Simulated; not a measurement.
# SnTl2As2S6, a composed functional: a self-consistent calculation at fixed positions

Program: an electronic-structure code (development build), plane waves with its own PAW datasets. The cell is disordered. It was generated, and needn't be a real material.

## Input

Lengths are in Å, energies in eV and positions fractional. Keys for the starting density, mixing and convergence are left out.

```yaml
crystal:
  lattice:
    - [6.91475, -0.3097, -0.715499]
    - [-0.234095, 6.432474, -0.855083]
    - [0.495011, -0.419497, 6.710796]
  atoms:
    - { symbol: Sn, position: [0.124964, 0.80447, 0.316641] }
    - { symbol: Tl, position: [0.137646, 0.699217, 0.790343] }
    - { symbol: Tl, position: [0.562632, 0.98574, 0.651077] }
    - { symbol: As, position: [0.155573, 0.19653, 0.681426] }
    - { symbol: As, position: [0.520778, 0.799167, 0.089093] }
    - { symbol: S, position: [0.696321, 0.561618, 0.734273] }
    - { symbol: S, position: [0.383495, 0.205011, 0.051862] }
    - { symbol: S, position: [0.980082, 0.100107, 0.046226] }
    - { symbol: S, position: [0.455793, 0.533295, 0.389038] }
    - { symbol: S, position: [0.829631, 0.256374, 0.424394] }
    - { symbol: S, position: [0.799522, 0.484721, 0.114514] }
kpoints:
  mp_grid: { grid: [3, 3, 3], shift: [0.0, 0.0, 0.0] }
magnetization:
  spin_polarized: false
scf:
  occupations: { method: fermi_dirac }
  lower_state_search: "off"
hamiltonian:
  pseudopotentials: { kind: paw }
  xc: { exchange: { b88: 0.87, slater: 0.13 }, correlation: lda }
basis:
  ecutwfc: 420
```

## Result

- Free energy: -44385.8631 eV per cell, -4035.0785 eV per atom (its zero depends on the PAW datasets)
- Energy extrapolated to zero smearing: -44385.7244 eV per cell
- Valence electrons: 106
- k-points at the start of the run: 14
- Spin: not polarised

Electrons near each atom are the smooth valence density's integral over a sphere (radii in Å: Sn 1.40, Tl 1.40, As 1.40, S 1.32). The spheres may overlap, only waves up to 11 Å⁻¹ are summed, and the values aren't ionic charges.

| Atom | Electrons |
|---|---|
| Sn 1 | 11.97 |
| Tl 2 | 11.19 |
| Tl 3 | 11.18 |
| As 4 | 13.59 |
| As 5 | 13.55 |
| S 6 | 4.97 |
| S 7 | 4.96 |
| S 8 | 4.97 |
| S 9 | 4.99 |
| S 10 | 4.97 |
| S 11 | 4.95 |

Long-wave Fourier components of the smooth valence density, as the integral over the cell of the density times exp(-iG·r), in electrons:

| h k l | d, Å | Re | Im |
|---|---|---|---|
| 1 0 0 | 6.938 | -1.68 | -12.4 |
| 0 0 1 | 6.607 | 1.77 | 6.94 |
| 0 1 0 | 6.351 | 10.8 | 12.5 |
| 0 1 -1 | 5.111 | -12.7 | 5.37 |
| 1 0 -1 | 4.884 | -12.4 | -1.16 |
| 1 -1 0 | 4.865 | -6.44 | 2.32 |
| 1 0 1 | 4.691 | 0.18 | 6.70 |
| 1 1 0 | 4.523 | -0.40 | -15.2 |
| 0 1 1 | 4.184 | 9.70 | 12.1 |
| 1 -1 1 | 4.170 | -1.68 | 5.34 |
| 1 1 -1 | 4.062 | -3.11 | 10.7 |
| 1 -1 -1 | 3.706 | 3.46 | 0.48 |
| 1 1 1 | 3.471 | -6.04 | -22.5 |
| 2 0 0 | 3.469 | 10.1 | -27.1 |

This state isn't known to be the ground state.
